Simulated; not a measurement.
# FMg, BLYP: a self-consistent calculation at fixed positions

Program: an electronic-structure code (development build), plane waves with its own PAW datasets. The system is an isolated atom, molecule or cluster in a periodic box.

## Input

Lengths are in Å, energies in eV and positions fractional. Keys for the starting density, mixing and convergence are left out.

```yaml
crystal:
  lattice:
    - [10.27939, 0.0, 0.0]
    - [0.0, 12.665597, 0.0]
    - [0.0, 0.0, 13.657952]
  atoms:
    - { symbol: F, position: [0.544024, 0.428674, 0.504834] }
    - { symbol: Mg, position: [0.491592, 0.492812, 0.635201] }
kpoints:
  mp_grid: { grid: [1, 1, 1], shift: [0.0, 0.0, 0.0] }
magnetization:
  spin_polarized: false
scf:
  occupations: { method: fermi_dirac, width: 0.019 }
  lower_state_search: "off"
hamiltonian:
  pseudopotentials: { kind: paw }
  xc: blyp
basis:
  ecutwfc: 420
```

## Result

- Free energy: -2737.0409 eV per cell, -1368.5204 eV per atom (its zero depends on the PAW datasets)
- Energy extrapolated to zero smearing: -2737.0277 eV per cell
- Valence electrons: 17
- k-points at the start of the run: 1
- Spin: not polarised

Electrons near each atom are the smooth valence density's integral over a sphere (radii in Å: F 0.96, Mg 1.40). The spheres may overlap, only waves up to 11 Å⁻¹ are summed, and the values aren't ionic charges.

| Atom | Electrons |
|---|---|
| F 1 | 6.61 |
| Mg 2 | 8.73 |

Long-wave Fourier components of the smooth valence density, as its integral over the cell times exp(-iG·r), in electrons:

| h k l | d, Å | Re | Im |
|---|---|---|---|
| 0 0 1 | 13.658 | -13.5 | 7.20 |
| 0 1 0 | 12.666 | -15.9 | -3.59 |
| 1 0 0 | 10.279 | -16.1 | 1.50 |
| 0 1 1 | 9.287 | 12.8 | -3.58 |
| 0 1 -1 | 9.287 | 12.1 | 10.4 |
| 1 0 1 | 8.213 | 13.1 | -8.60 |
| 1 0 -1 | 8.213 | 12.5 | 5.27 |
| 1 1 0 | 7.981 | 16.0 | 2.09 |
| 1 -1 0 | 7.981 | 14.3 | -4.66 |
| 1 1 1 | 6.891 | -13.4 | 5.01 |
| 1 1 -1 | 6.891 | -12.0 | -8.55 |
| 1 -1 1 | 6.891 | -11.0 | 11.4 |
| 1 -1 -1 | 6.891 | -11.1 | -2.09 |
| 0 0 2 | 6.829 | 5.87 | -9.02 |

This state isn't known to be the ground state.
